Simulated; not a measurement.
# Li2V4O8, PBE +U: a self-consistent calculation at fixed positions

Program: an electronic-structure code (development build), plane waves with its own PAW datasets. The cell is a known structure type with other elements put in, at an estimated volume. It was generated, and needn't be a real material.

## Input

Lengths are in Å, energies in eV and positions fractional. Keys for the starting density, mixing and convergence are left out.

```yaml
crystal:
  lattice:
    - [0.0, 4.15234494, 4.15234494]
    - [4.15234494, 0.0, 4.15234494]
    - [4.15234494, 4.15234494, 0.0]
  atoms:
    - { symbol: Li, position: [0.125, 0.125, 0.125] }
    - { symbol: Li, position: [0.875, 0.875, 0.875] }
    - { symbol: V, position: [0.5, 0.5, 0.5], spin: 2.0 }
    - { symbol: V, position: [0.0, 0.5, 0.5], spin: -2.0 }
    - { symbol: V, position: [0.5, 0.5, 0.0], spin: 2.0 }
    - { symbol: V, position: [0.5, 0.0, 0.5], spin: -2.0 }
    - { symbol: O, position: [0.2629, 0.2629, 0.2629] }
    - { symbol: O, position: [0.2887, 0.7371, 0.7371] }
    - { symbol: O, position: [0.2629, 0.2629, 0.7113] }
    - { symbol: O, position: [0.7371, 0.2887, 0.7371] }
    - { symbol: O, position: [0.7113, 0.2629, 0.2629] }
    - { symbol: O, position: [0.7371, 0.7371, 0.7371] }
    - { symbol: O, position: [0.2629, 0.7113, 0.2629] }
    - { symbol: O, position: [0.7371, 0.7371, 0.2887] }
kpoints:
  mp_grid: { grid: [4, 4, 4], shift: [0.0, 0.0, 0.0] }
magnetization:
  spin_polarized: true
scf:
  occupations: { method: fermi_dirac }
hamiltonian:
  pseudopotentials: { kind: paw }
  xc: pbe
  hubbard:
    projectors: all-electron-ortho-atomic
    sites: [{ species: V, l: d, u: 4.4, j: 0.69 }]
basis:
  ecutwfc: 420
```

## Result

- Free energy: -16599.8195 eV per cell, -1185.7014 eV per atom (its zero depends on the PAW datasets)
- Energy extrapolated to zero smearing: -16599.8168 eV per cell
- Valence electrons: 106
- k-points at the start of the run: 36 (the crystal's symmetry wasn't imposed)
- Spin: collinear
- Total spin moment of the cell: about 0.0 μB

Electrons near each atom are the smooth valence density's integral over a sphere (radii in Å: Li 1.40, V 1.40, O 0.95). The spheres may overlap, only waves up to 11 Å⁻¹ are summed, and the values aren't ionic charges. The spin moments are the program's own, from other spheres that don't overlap.

| Atom | Electrons | Spin moment, μB |
|---|---|---|
| Li 1 | 3.45 | 0.00 |
| Li 2 | 3.45 | 0.00 |
| V 3 | 13.01 | 0.80 |
| V 4 | 13.01 | -0.80 |
| V 5 | 13.13 | 1.44 |
| V 6 | 13.13 | -1.44 |
| O 7 | 5.78 | 0.02 |
| O 8 | 5.78 | -0.02 |
| O 9 | 5.78 | -0.01 |
| O 10 | 5.78 | 0.01 |
| O 11 | 5.78 | -0.02 |
| O 12 | 5.78 | 0.02 |
| O 13 | 5.78 | 0.01 |
| O 14 | 5.78 | -0.01 |

Long-wave Fourier components of the smooth valence density, as its integral over the cell times exp(-iG·r), in electrons:

| h k l | d, Å | Re | Im |
|---|---|---|---|
| 0 0 1 | 4.795 | -22.8 | 0.00 |
| 0 1 0 | 4.795 | -22.8 | 0.00 |
| 1 0 0 | 4.795 | -22.9 | 0.00 |
| 1 1 1 | 4.795 | 22.9 | 0.00 |
| 0 1 1 | 4.152 | -0.19 | 0.00 |
| 0 1 -1 | 2.936 | 4.40 | 0.00 |
| 1 0 -1 | 2.936 | 4.71 | 0.00 |
| 1 1 2 | 2.936 | -4.71 | 0.00 |
| 1 2 1 | 2.936 | -4.71 | 0.00 |
| 1 -1 0 | 2.936 | 4.71 | 0.00 |
| 2 1 1 | 2.936 | -4.92 | 0.00 |
| 0 1 2 | 2.504 | -15.2 | 0.00 |
| 0 2 1 | 2.504 | -15.2 | 0.00 |
| 1 0 2 | 2.504 | -15.5 | 0.00 |

This state isn't known to be the ground state.
